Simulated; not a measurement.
# Br4Cu4Se4Hg4, a composed functional: a self-consistent calculation at fixed positions

Program: an electronic-structure code (development build), plane waves with its own PAW datasets. The cell is a slab in vacuum. It was generated, and needn't be a real material.

## Input

Lengths are in Å, energies in eV and positions fractional. Keys for the starting density, mixing and convergence are left out.

```yaml
crystal:
  lattice:
    - [4.307619, 0.0, 0.0]
    - [0.103852, -10.408713, 0.0]
    - [0.0, 0.0, 17.865081]
  atoms:
    - { symbol: Br, position: [0.992134, 0.240585, 0.184066] }
    - { symbol: Br, position: [0.985634, 0.736029, 0.222548] }
    - { symbol: Cu, position: [0.984744, 0.091702, 0.054531] }
    - { symbol: Cu, position: [0.002748, 0.404595, 0.050196] }
    - { symbol: Cu, position: [0.009221, 0.57857, 0.351584] }
    - { symbol: Cu, position: [0.977765, 0.883632, 0.352204] }
    - { symbol: Br, position: [0.977826, 0.219559, 0.478504] }
    - { symbol: Br, position: [0.984037, 0.715235, 0.457333] }
    - { symbol: Se, position: [0.506236, 0.991302, 0.345992] }
    - { symbol: Se, position: [0.493613, 0.469135, 0.339599] }
    - { symbol: Se, position: [0.490543, 0.503118, 0.060497] }
    - { symbol: Se, position: [0.509696, 0.986675, 0.064137] }
    - { symbol: Hg, position: [0.48855, 0.228422, 0.352054] }
    - { symbol: Hg, position: [0.490739, 0.742623, 0.053129] }
    - { symbol: Hg, position: [0.501047, 0.991763, 0.201533] }
    - { symbol: Hg, position: [0.510174, 0.48864, 0.20366] }
kpoints:
  mp_grid: { grid: [4, 2, 1], shift: [0.0, 0.0, 0.0] }
magnetization:
  spin_polarized: false
scf:
  occupations: { method: fermi_dirac, width: 0.0182 }
  lower_state_search: "off"
hamiltonian:
  pseudopotentials: { kind: paw }
  xc:
    exchange: { pbe: { weight: 1.0, kappa: 0.688, mu: 0.186 } }
    correlation: lyp
basis:
  ecutwfc: 420
```

## Result

- Free energy: -114257.7173 eV per cell, -7141.1073 eV per atom (its zero depends on the PAW datasets)
- Energy extrapolated to zero smearing: -114257.7124 eV per cell
- Valence electrons: 248
- k-points at the start of the run: 6
- Spin: not polarised

Electrons near each atom are the smooth valence density's integral over a sphere (radii in Å: Br 1.40, Cu 1.40, Se 1.40, Hg 1.40). The spheres may overlap, only waves up to 11 Å⁻¹ are summed, and the values aren't ionic charges.

| Atom | Electrons |
|---|---|
| Br 1 | 5.97 |
| Br 2 | 6.00 |
| Cu 3 | 18.29 |
| Cu 4 | 18.31 |
| Cu 5 | 18.46 |
| Cu 6 | 18.37 |
| Br 7 | 5.94 |
| Br 8 | 6.03 |
| Se 9 | 15.10 |
| Se 10 | 15.13 |
| Se 11 | 15.12 |
| Se 12 | 15.15 |
| Hg 13 | 18.58 |
| Hg 14 | 18.57 |
| Hg 15 | 18.59 |
| Hg 16 | 18.60 |

Long-wave Fourier components of the smooth valence density, as the integral over the cell of the density times exp(-iG·r), in electrons:

| h k l | d, Å | Re | Im |
|---|---|---|---|
| 0 0 1 | 17.865 | 33.6 | -156 |
| 0 1 0 | 10.409 | -0.69 | -0.33 |
| 0 1 1 | 8.994 | -0.05 | -1.54 |
| 0 1 -1 | 8.994 | -2.38 | -1.72 |
| 0 0 2 | 8.932 | 7.75 | 2.40 |
| 0 1 2 | 6.779 | -4.41 | -3.17 |
| 0 1 -2 | 6.779 | 4.63 | -1.51 |
| 0 0 3 | 5.955 | 72.5 | -71.0 |
| 0 2 0 | 5.204 | 58.9 | 3.87 |
| 0 1 3 | 5.169 | -3.51 | 1.11 |
| 0 1 -3 | 5.169 | -2.42 | 6.47 |
| 0 2 1 | 4.997 | 32.0 | -44.3 |
| 0 2 -1 | 4.997 | 20.6 | 49.8 |
| 0 2 2 | 4.497 | -20.3 | -20.3 |

This state isn't known to be the ground state.
